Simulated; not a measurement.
# Au4Cu4, HSE06: a self-consistent calculation at fixed positions

Program: an electronic-structure code (development build), plane waves with its own PAW datasets. The cell is strained, with displaced atoms. It was generated, and needn't be a real material.

## Input

Lengths are in Å, energies in eV and positions fractional. Keys for the starting density, mixing and convergence are left out.

```yaml
crystal:
  lattice:
    - [5.604071, 0.023396, 0.024309]
    - [0.023396, 5.742257, -0.056757]
    - [0.015931, -0.037196, 3.575717]
  atoms:
    - { symbol: Au, position: [0.019721, 0.019964, 0.028121] }
    - { symbol: Au, position: [0.016954, 0.493574, 0.967595] }
    - { symbol: Au, position: [0.515386, 0.006083, 0.96173] }
    - { symbol: Au, position: [0.502156, 0.526064, 0.032182] }
    - { symbol: Cu, position: [0.205846, 0.222399, 0.484868] }
    - { symbol: Cu, position: [0.199146, 0.766309, 0.48047] }
    - { symbol: Cu, position: [0.752265, 0.226379, 0.541352] }
    - { symbol: Cu, position: [0.748644, 0.754065, 0.497734] }
kpoints:
  mp_grid: { grid: [2, 2, 4], shift: [0, 0, 0] }
magnetization:
  spin_polarized: false
scf:
  occupations: { method: fermi_dirac }
hamiltonian:
  pseudopotentials: { kind: paw }
  xc: hse06
basis:
  ecutwfc: 420
```

## Result

The hybrid ran on the mesh above. Its free energy and density were then corrected to a 3×3×5 mesh, by adding the change that a PBE run showed between the two meshes.

- Free energy: -79104.8297 eV per cell, -9888.1037 eV per atom (its zero depends on the PAW datasets)
- Valence electrons: 152
- k-points at the start of the run: 12
- Spin: not polarised

Electrons near each atom are the smooth valence density's integral over a sphere (radii in Å: Au 1.40, Cu 1.40). The spheres may overlap, only waves up to 11 Å⁻¹ are summed, and the values aren't ionic charges.

| Atom | Electrons |
|---|---|
| Au 1 | 18.23 |
| Au 2 | 18.05 |
| Au 3 | 17.99 |
| Au 4 | 17.92 |
| Cu 5 | 19.01 |
| Cu 6 | 18.82 |
| Cu 7 | 18.78 |
| Cu 8 | 18.70 |

Long-wave Fourier components of the smooth valence density, as its integral over the cell times exp(-iG·r), in electrons:

| h k l | d, Å | Re | Im |
|---|---|---|---|
| 0 1 0 | 5.741 | 7.94 | -0.31 |
| 1 0 0 | 5.604 | 10.2 | -0.41 |
| 1 1 0 | 4.027 | 0.59 | -4.34 |
| 1 -1 0 | 3.994 | 1.56 | 3.32 |
| 0 0 1 | 3.575 | -9.48 | 1.26 |
| 0 1 -1 | 3.063 | -11.3 | -2.07 |
| 1 0 1 | 3.026 | -15.5 | -3.40 |
| 0 1 1 | 3.007 | -1.79 | -0.38 |
| 1 0 -1 | 3.002 | -1.78 | -1.35 |
| 0 2 0 | 2.871 | -11.5 | -11.8 |
| 2 0 0 | 2.802 | -8.52 | -23.2 |
| 1 -1 1 | 2.691 | -2.95 | -6.85 |
| 1 1 -1 | 2.684 | 1.34 | 3.96 |
| 1 1 1 | 2.663 | -2.65 | -6.47 |

This state isn't known to be the ground state.
